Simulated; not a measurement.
# Ni2F4, r2SCAN: a self-consistent calculation at fixed positions

Program: an electronic-structure code (development build), plane waves with its own PAW datasets. The cell is a crystal's, with a point defect. It was generated, and needn't be a real material.

## Input

Lengths are in Å, energies in eV and positions fractional. Keys for the starting density, mixing and convergence are left out.

```yaml
crystal:
  lattice:
    - [4.634678, -0.030809, -0.018049]
    - [-0.030809, 4.695272, 0.04267]
    - [-0.01197, 0.028298, 3.094504]
  atoms:
    - { symbol: Ni, position: [0.010704, 0.019209, 0.961504] }
    - { symbol: F, position: [0.512237, 0.477061, 0.513448] }
    - { symbol: F, position: [0.340162, 0.345211, 0.995181] }
    - { symbol: F, position: [0.202765, 0.771588, 0.489269] }
    - { symbol: F, position: [0.675309, 0.658201, 0.005516] }
    - { symbol: Ni, position: [0.801941, 0.193378, 0.452274] }
kpoints:
  mp_grid: { grid: [4, 4, 6], shift: [0.0, 0.5, 0.5] }
magnetization:
  spin_polarized: false
scf:
  occupations: { method: fermi_dirac }
  lower_state_search: "off"
hamiltonian:
  pseudopotentials: { kind: paw }
  xc: r2scan
basis:
  ecutwfc: 500
```

## Result

- Free energy: -14917.1649 eV per cell, -2486.1941 eV per atom (its zero depends on the PAW datasets)
- Energy extrapolated to zero smearing: -14917.0348 eV per cell
- Valence electrons: 64
- k-points at the start of the run: 48
- Spin: not polarised

Electrons near each atom are the smooth valence density's integral over a sphere (radii in Å: Ni 1.38, F 0.96). The spheres may overlap, only waves up to 11 Å⁻¹ are summed, and the values aren't ionic charges.

| Atom | Electrons |
|---|---|
| Ni 1 | 17.88 |
| F 2 | 6.58 |
| F 3 | 6.58 |
| F 4 | 6.63 |
| F 5 | 6.57 |
| Ni 6 | 17.92 |

Long-wave Fourier components of the smooth valence density, as its integral over the cell times exp(-iG·r), in electrons:

| h k l | d, Å | Re | Im |
|---|---|---|---|
| 0 1 0 | 4.694 | 8.73 | -11.1 |
| 1 0 0 | 4.634 | 10.1 | 8.52 |
| 1 -1 0 | 3.320 | 14.6 | 5.82 |
| 1 1 0 | 3.277 | 33.8 | -0.67 |
| 0 0 1 | 3.094 | 0.20 | -0.71 |
| 0 1 1 | 2.605 | 4.09 | 6.84 |
| 1 0 -1 | 2.582 | 3.15 | -8.78 |
| 1 0 1 | 2.564 | 10.3 | -6.19 |
| 0 1 -1 | 2.562 | 8.88 | 4.33 |
| 0 2 0 | 2.347 | -1.19 | -8.18 |
| 2 0 0 | 2.317 | -1.62 | 2.98 |
| 1 -1 -1 | 2.284 | 26.5 | -9.80 |
| 1 1 1 | 2.258 | -12.5 | -3.77 |
| 1 -1 1 | 2.243 | 30.0 | 2.20 |

This state isn't known to be the ground state.
